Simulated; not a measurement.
# PbTiO3, r2SCAN: a self-consistent calculation at fixed positions

Program: an electronic-structure code (development build), plane waves with its own PAW datasets. The cell matches entry 9011193 of the Crystallography Open Database, at 1.005 times its volume per atom.

## Input

Lengths are in Å, energies in eV and positions fractional. Keys for the starting density, mixing and convergence are left out.

```yaml
crystal:
  lattice:
    - [3.97719111, 0.0, 0.0]
    - [0.0, 3.97719111, 0.0]
    - [0.0, 0.0, 3.97719111]
  atoms:
    - { symbol: Pb, position: [0.0, 0.0, 0.0] }
    - { symbol: Ti, position: [0.5, 0.5, 0.5] }
    - { symbol: O, position: [0.5, 0.5, 0.0] }
    - { symbol: O, position: [0.5, 0.0, 0.5] }
    - { symbol: O, position: [0.0, 0.5, 0.5] }
kpoints:
  mp_grid: { grid: [5, 5, 5], shift: [0.5, 0.5, 0.5] }
magnetization:
  spin_polarized: false
scf:
  occupations: { method: fermi_dirac, width: 0.0453 }
  lower_state_search: "off"
hamiltonian:
  pseudopotentials: { kind: paw }
  xc: r2scan
basis:
  ecutwfc: 500
```

## Result

- Free energy: -16135.7284 eV per cell, -3227.1457 eV per atom (its zero depends on the PAW datasets)
- Energy extrapolated to zero smearing: -16135.7284 eV per cell
- Valence electrons: 44
- k-points at the start of the run: 10
- Spin: not polarised

Electrons near each atom are the smooth valence density's integral over a sphere (radii in Å: Pb 1.40, Ti 1.40, O 0.95). The spheres may overlap, only waves up to 11 Å⁻¹ are summed, and the values aren't ionic charges.

| Atom | Electrons |
|---|---|
| Pb 1 | 11.75 |
| Ti 2 | 11.68 |
| O 3 | 5.71 |
| O 4 | 5.71 |
| O 5 | 5.71 |

Long-wave Fourier components of the smooth valence density, as its integral over the cell times exp(-iG·r), in electrons:

| h k l | d, Å | Re | Im |
|---|---|---|---|
| 0 0 1 | 3.977 | -4.35 | 0.00 |
| 0 1 0 | 3.977 | -4.35 | 0.00 |
| 1 0 0 | 3.977 | -4.35 | 0.00 |
| 0 1 1 | 2.812 | 9.37 | 0.00 |
| 0 1 -1 | 2.812 | 9.37 | 0.00 |
| 1 0 1 | 2.812 | 9.37 | 0.00 |
| 1 0 -1 | 2.812 | 9.37 | 0.00 |
| 1 1 0 | 2.812 | 9.37 | 0.00 |
| 1 -1 0 | 2.812 | 9.37 | 0.00 |
| 1 1 1 | 2.296 | 10.7 | 0.00 |
| 1 1 -1 | 2.296 | 10.7 | 0.00 |
| 1 -1 1 | 2.296 | 10.7 | 0.00 |
| 1 -1 -1 | 2.296 | 10.7 | 0.00 |
| 0 0 2 | 1.989 | 18.0 | 0.00 |

This state isn't known to be the ground state.
